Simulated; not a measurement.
# SCa, r2SCANh: a self-consistent calculation at fixed positions

Program: an electronic-structure code (development build), plane waves with its own PAW datasets. The cell is a known structure type with other elements put in, at an estimated volume. It was generated, and needn't be a real material.

## Input

Lengths are in Å, energies in eV and positions fractional. Keys for the starting density, mixing and convergence are left out.

```yaml
crystal:
  lattice:
    - [0.0, 2.786185, 2.786185]
    - [2.786185, 0.0, 2.786185]
    - [2.786185, 2.786185, 0.0]
  atoms:
    - { symbol: S, position: [0.5, 0.5, 0.5] }
    - { symbol: Ca, position: [0.0, 0.0, 0.0] }
kpoints:
  mp_grid: { grid: [3, 3, 3], shift: [0, 0, 0] }
magnetization:
  spin_polarized: false
scf:
  occupations: { method: fermi_dirac, width: 0.0981 }
hamiltonian:
  pseudopotentials: { kind: paw }
  xc: r2scanh
basis:
  ecutwfc: 500
```

## Result

The hybrid ran on the mesh above. Its free energy and density were then corrected to a 6×6×6 mesh, by adding the change that an r2SCAN run showed between the two meshes.

- Free energy: -2732.2357 eV per cell, -1366.1179 eV per atom (its zero depends on the PAW datasets)
- Valence electrons: 16
- k-points at the start of the run: 4
- Spin: not polarised

Electrons near each atom are the smooth valence density's integral over a sphere (radii in Å: S 1.32, Ca 1.40). The spheres may overlap, only waves up to 11 Å⁻¹ are summed, and the values aren't ionic charges.

| Atom | Electrons |
|---|---|
| S 1 | 5.49 |
| Ca 2 | 8.50 |

Long-wave Fourier components of the smooth valence density, as its integral over the cell times exp(-iG·r), in electrons:

| h k l | d, Å | Re | Im |
|---|---|---|---|
| 0 0 1 | 3.217 | 2.88 | 0.00 |
| 0 1 0 | 3.217 | 2.88 | 0.00 |
| 1 0 0 | 3.217 | 2.88 | 0.00 |
| 1 1 1 | 3.217 | 2.88 | 0.00 |
| 0 1 1 | 2.786 | 7.64 | 0.00 |
| 1 0 1 | 2.786 | 7.64 | 0.00 |
| 1 1 0 | 2.786 | 7.64 | 0.00 |
| 0 1 -1 | 1.970 | 4.19 | 0.00 |
| 1 0 -1 | 1.970 | 4.19 | 0.00 |
| 1 1 2 | 1.970 | 4.19 | 0.00 |
| 1 2 1 | 1.970 | 4.19 | 0.00 |
| 1 -1 0 | 1.970 | 4.19 | 0.00 |
| 2 1 1 | 1.970 | 4.19 | 0.00 |
| 0 1 2 | 1.680 | 2.48 | 0.00 |

This state isn't known to be the ground state.
